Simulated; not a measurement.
# CaMg2Bi2, a composed functional: a self-consistent calculation at fixed positions

Program: an electronic-structure code (development build), plane waves with its own PAW datasets. The cell is strained, with displaced atoms. It was generated, and needn't be a real material.

## Input

Lengths are in Å, energies in eV and positions fractional. Keys for the starting density, mixing and convergence are left out.

```yaml
crystal:
  lattice:
    - [4.892176, -0.02491, -0.015998]
    - [-2.467661, 4.219074, -0.010205]
    - [-0.025914, -0.034048, 7.914786]
  atoms:
    - { symbol: Ca, position: [0.008967, 0.001159, 0.001643] }
    - { symbol: Mg, position: [0.303629, 0.645408, 0.605724] }
    - { symbol: Mg, position: [0.6579, 0.336578, 0.378948] }
    - { symbol: Bi, position: [0.36751, 0.712045, 0.23505] }
    - { symbol: Bi, position: [0.685698, 0.356998, 0.75501] }
kpoints:
  mp_grid: { grid: [4, 4, 3], shift: [0.5, 0.0, 0.5] }
magnetization:
  spin_polarized: false
scf:
  occupations: { method: fermi_dirac, width: 0.0535 }
  lower_state_search: "off"
hamiltonian:
  pseudopotentials: { kind: paw }
  xc:
    exchange: { pbe: { weight: 1.0, kappa: 0.916, mu: 0.1779 } }
    correlation: lda
basis:
  ecutwfc: 420
```

## Result

- Free energy: -30541.7068 eV per cell, -6108.3414 eV per atom (its zero depends on the PAW datasets)
- Energy extrapolated to zero smearing: -30541.7068 eV per cell
- Valence electrons: 60
- k-points at the start of the run: 24
- Spin: not polarised

Electrons near each atom are the smooth valence density's integral over a sphere (radii in Å: Ca 1.40, Mg 1.40, Bi 1.40). The spheres may overlap, only waves up to 11 Å⁻¹ are summed, and the values aren't ionic charges.

| Atom | Electrons |
|---|---|
| Ca 1 | 8.34 |
| Mg 2 | 8.82 |
| Mg 3 | 8.82 |
| Bi 4 | 13.06 |
| Bi 5 | 13.03 |

Long-wave Fourier components of the smooth valence density, as its integral over the cell times exp(-iG·r), in electrons:

| h k l | d, Å | Re | Im |
|---|---|---|---|
| 0 0 1 | 7.914 | -3.48 | -0.69 |
| 1 -1 0 | 4.248 | -12.0 | -1.41 |
| 1 0 0 | 4.210 | -11.5 | 0.70 |
| 0 1 0 | 4.206 | -11.3 | 1.50 |
| 0 0 2 | 3.957 | -11.3 | -1.20 |
| 1 -1 -1 | 3.745 | 3.63 | -0.35 |
| 1 -1 1 | 3.741 | 19.6 | 0.58 |
| 1 0 -1 | 3.732 | 18.1 | -3.71 |
| 0 1 -1 | 3.728 | 3.88 | 4.61 |
| 1 0 1 | 3.702 | 3.59 | 4.25 |
| 0 1 1 | 3.701 | 21.4 | -3.41 |
| 1 0 -2 | 2.898 | 26.3 | -2.09 |
| 1 -1 -2 | 2.897 | -1.35 | 0.18 |
| 0 1 -2 | 2.895 | -2.32 | -0.80 |

This state isn't known to be the ground state.
